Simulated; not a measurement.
# Cu4Ni4Se8, r2SCAN: a self-consistent calculation at fixed positions

Program: an electronic-structure code (development build), plane waves with its own PAW datasets. The cell is a known structure type with other elements put in, then strained and with its atoms displaced. It was generated, and needn't be a real material.

## Input

Lengths are in Å, energies in eV and positions fractional. Keys for the starting density, mixing and convergence are left out.

```yaml
crystal:
  lattice:
    - [5.782348, -0.016521, 0.034212]
    - [-0.016521, 5.548146, 0.070732]
    - [0.068356, 0.141323, 11.080576]
  atoms:
    - { symbol: Cu, position: [0.992706, 0.976812, 0.016639] }
    - { symbol: Cu, position: [0.010487, 0.026962, 0.478334] }
    - { symbol: Cu, position: [0.995814, 0.026145, 0.252847] }
    - { symbol: Cu, position: [0.02683, 0.949684, 0.750375] }
    - { symbol: Ni, position: [0.997167, 0.476767, 0.995877] }
    - { symbol: Ni, position: [0.559494, 0.030173, 0.00541] }
    - { symbol: Ni, position: [0.954675, 0.462752, 0.480012] }
    - { symbol: Ni, position: [0.523802, 0.008233, 0.484562] }
    - { symbol: Se, position: [0.29716, 0.288949, 0.147415] }
    - { symbol: Se, position: [0.233645, 0.74066, 0.873334] }
    - { symbol: Se, position: [0.729354, 0.699656, 0.126077] }
    - { symbol: Se, position: [0.740375, 0.181461, 0.885877] }
    - { symbol: Se, position: [0.276055, 0.719042, 0.38291] }
    - { symbol: Se, position: [0.296685, 0.261037, 0.617321] }
    - { symbol: Se, position: [0.773945, 0.267647, 0.356251] }
    - { symbol: Se, position: [0.736519, 0.705146, 0.617067] }
kpoints:
  mp_grid: { grid: [3, 3, 2], shift: [0.0, 0.0, 0.5] }
magnetization:
  spin_polarized: false
scf:
  occupations: { method: fermi_dirac }
  lower_state_search: "off"
hamiltonian:
  pseudopotentials: { kind: paw }
  xc: r2scan
basis:
  ecutwfc: 500
```

## Result

- Free energy: -93728.9095 eV per cell, -5858.0568 eV per atom (its zero depends on the PAW datasets)
- Energy extrapolated to zero smearing: -93728.6363 eV per cell
- Valence electrons: 276
- k-points at the start of the run: 9
- Spin: not polarised

Electrons near each atom are the smooth valence density's integral over a sphere (radii in Å: Cu 1.40, Ni 1.38, Se 1.40). The spheres may overlap, only waves up to 11 Å⁻¹ are summed, and the values aren't ionic charges.

| Atom | Electrons |
|---|---|
| Cu 1 | 18.60 |
| Cu 2 | 18.57 |
| Cu 3 | 18.58 |
| Cu 4 | 18.55 |
| Ni 5 | 17.37 |
| Ni 6 | 18.21 |
| Ni 7 | 17.83 |
| Ni 8 | 17.40 |
| Se 9 | 14.85 |
| Se 10 | 15.12 |
| Se 11 | 14.91 |
| Se 12 | 15.79 |
| Se 13 | 14.91 |
| Se 14 | 14.85 |
| Se 15 | 15.48 |
| Se 16 | 14.89 |

Long-wave Fourier components of the smooth valence density, as its integral over the cell times exp(-iG·r), in electrons:

| h k l | d, Å | Re | Im |
|---|---|---|---|
| 0 0 1 | 11.077 | -1.35 | -12.4 |
| 1 0 0 | 5.782 | 59.3 | 11.6 |
| 0 1 0 | 5.547 | 56.2 | -7.64 |
| 0 0 2 | 5.539 | 62.0 | 8.77 |
| 1 0 1 | 5.152 | 7.72 | 2.40 |
| 1 0 -1 | 5.100 | -3.09 | 7.31 |
| 0 1 1 | 5.011 | -8.64 | 8.13 |
| 0 1 -1 | 4.910 | 17.5 | 1.30 |
| 1 0 2 | 4.024 | 0.53 | 29.7 |
| 1 -1 0 | 4.015 | 2.99 | 1.73 |
| 1 1 0 | 3.991 | 10.2 | 6.75 |
| 1 0 -2 | 3.975 | -1.59 | 0.97 |
| 0 1 2 | 3.970 | 1.96 | 4.60 |
| 0 1 -2 | 3.870 | 0.77 | -17.2 |

This state isn't known to be the ground state.
